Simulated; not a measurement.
# As4Pa2, r2SCAN: a self-consistent calculation at fixed positions

Program: an electronic-structure code (development build), plane waves with its own PAW datasets. The cell is strained, with displaced atoms. It was generated, and needn't be a real material.

## Input

Lengths are in Å, energies in eV and positions fractional. Keys for the starting density, mixing and convergence are left out.

```yaml
crystal:
  lattice:
    - [3.999614, -0.02028, 0.048201]
    - [-0.02028, 3.994333, 0.026467]
    - [0.098722, 0.054208, 7.980981]
  atoms:
    - { symbol: As, position: [0.022802, 0.486393, 0.319235] }
    - { symbol: As, position: [0.519902, 0.98957, 0.678439] }
    - { symbol: As, position: [0.989097, 0.026953, 0.002264] }
    - { symbol: As, position: [0.496286, 0.474126, 0.990276] }
    - { symbol: Pa, position: [0.972222, 0.502078, 0.731817] }
    - { symbol: Pa, position: [0.492491, 0.994061, 0.25741] }
kpoints:
  mp_grid: { grid: [5, 5, 3], shift: [0.0, 0.5, 0.5] }
magnetization:
  spin_polarized: false
scf:
  occupations: { method: fermi_dirac }
  lower_state_search: "off"
hamiltonian:
  pseudopotentials: { kind: paw }
  xc: r2scan
basis:
  ecutwfc: 500
```

## Result

- Free energy: -46778.5590 eV per cell, -7796.4265 eV per atom (its zero depends on the PAW datasets)
- Energy extrapolated to zero smearing: -46778.4927 eV per cell
- Valence electrons: 86
- k-points at the start of the run: 38
- Spin: not polarised

Electrons near each atom are the smooth valence density's integral over a sphere (radii in Å: As 1.40, Pa 1.40). The spheres may overlap, only waves up to 11 Å⁻¹ are summed, and the values aren't ionic charges.

| Atom | Electrons |
|---|---|
| As 1 | 14.34 |
| As 2 | 14.37 |
| As 3 | 14.33 |
| As 4 | 14.32 |
| Pa 5 | 9.77 |
| Pa 6 | 9.76 |

Long-wave Fourier components of the smooth valence density, as its integral over the cell times exp(-iG·r), in electrons:

| h k l | d, Å | Re | Im |
|---|---|---|---|
| 0 0 1 | 7.979 | 14.3 | 0.51 |
| 1 0 0 | 3.999 | -0.15 | 1.24 |
| 0 1 0 | 3.994 | 0.00 | -3.77 |
| 0 0 2 | 3.989 | -5.45 | -0.07 |
| 1 0 1 | 3.610 | -4.39 | -8.33 |
| 0 1 1 | 3.591 | -1.04 | 3.56 |
| 0 1 -1 | 3.552 | 1.57 | -10.9 |
| 1 0 -1 | 3.540 | 3.82 | 9.38 |
| 1 0 2 | 2.859 | 2.26 | 12.5 |
| 0 1 2 | 2.842 | 1.49 | -18.6 |
| 1 -1 0 | 2.841 | -8.17 | 4.17 |
| 1 1 0 | 2.811 | -8.22 | 0.94 |
| 0 1 -2 | 2.804 | -1.10 | 12.0 |
| 1 0 -2 | 2.790 | -2.25 | -12.2 |

This state isn't known to be the ground state.
